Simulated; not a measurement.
# GeCu2Se4Cd, HSE06: a self-consistent calculation at fixed positions

Program: an electronic-structure code (development build), plane waves with its own PAW datasets. The cell is strained, with displaced atoms. It was generated, and needn't be a real material.

## Input

Lengths are in Å, energies in eV and positions fractional. Keys for the starting density, mixing and convergence are left out.

```yaml
crystal:
  lattice:
    - [0.011537, 5.845728, 0.053118]
    - [5.80884, 0.011537, 0.011038]
    - [2.899575, 2.877561, -5.57585]
  atoms:
    - { symbol: Ge, position: [0.515963, 0.490601, 0.008149] }
    - { symbol: Cu, position: [0.23664, 0.736772, 0.501946] }
    - { symbol: Cu, position: [0.741897, 0.219353, 0.526655] }
    - { symbol: Se, position: [0.400468, 0.402665, 0.742973] }
    - { symbol: Se, position: [0.621511, 0.150911, 0.253025] }
    - { symbol: Se, position: [0.868561, 0.88819, 0.737663] }
    - { symbol: Se, position: [0.127807, 0.605788, 0.299005] }
    - { symbol: Cd, position: [0.000309, 0.971952, 0.998614] }
kpoints:
  mp_grid: { grid: [2, 2, 2], shift: [0, 0, 0] }
magnetization:
  spin_polarized: false
scf:
  occupations: { method: fermi_dirac, width: 0.0235 }
hamiltonian:
  pseudopotentials: { kind: paw }
  xc: hse06
basis:
  ecutwfc: 420
```

## Result

The hybrid ran on the mesh above. Its free energy and density were then corrected to a 4×4×3 mesh, by adding the change that a PBE run showed between the two meshes.

- Free energy: -47687.1579 eV per cell, -5960.8947 eV per atom (its zero depends on the PAW datasets)
- Valence electrons: 136
- k-points at the start of the run: 8
- Spin: not polarised

Electrons near each atom are the smooth valence density's integral over a sphere (radii in Å: Ge 1.40, Cu 1.40, Se 1.40, Cd 1.40). The spheres may overlap, only waves up to 11 Å⁻¹ are summed, and the values aren't ionic charges.

| Atom | Electrons |
|---|---|
| Ge 1 | 12.89 |
| Cu 2 | 18.71 |
| Cu 3 | 18.68 |
| Se 4 | 15.10 |
| Se 5 | 15.15 |
| Se 6 | 15.26 |
| Se 7 | 15.20 |
| Cd 8 | 18.74 |

Long-wave Fourier components of the smooth valence density, as its integral over the cell times exp(-iG·r), in electrons:

| h k l | d, Å | Re | Im |
|---|---|---|---|
| 0 0 1 | 5.607 | -11.2 | 3.23 |
| 1 0 0 | 5.222 | 3.61 | 2.87 |
| 0 1 0 | 5.166 | 3.22 | 0.83 |
| 0 1 1 | 5.150 | 4.46 | 1.89 |
| 1 0 1 | 5.145 | -2.85 | 3.35 |
| 1 1 1 | 4.128 | -5.87 | -3.34 |
| 1 -1 0 | 4.112 | -5.91 | -1.09 |
| 1 1 0 | 3.349 | 58.9 | 54.1 |
| 1 -1 -1 | 3.332 | 59.1 | -49.1 |
| 1 1 2 | 3.300 | 44.9 | -42.0 |
| 1 -1 1 | 3.300 | 53.6 | 35.3 |
| 1 0 -1 | 3.175 | 5.22 | 3.40 |
| 0 1 -1 | 3.149 | 5.80 | -3.11 |
| 0 1 2 | 3.138 | -0.86 | 0.55 |

This state isn't known to be the ground state.
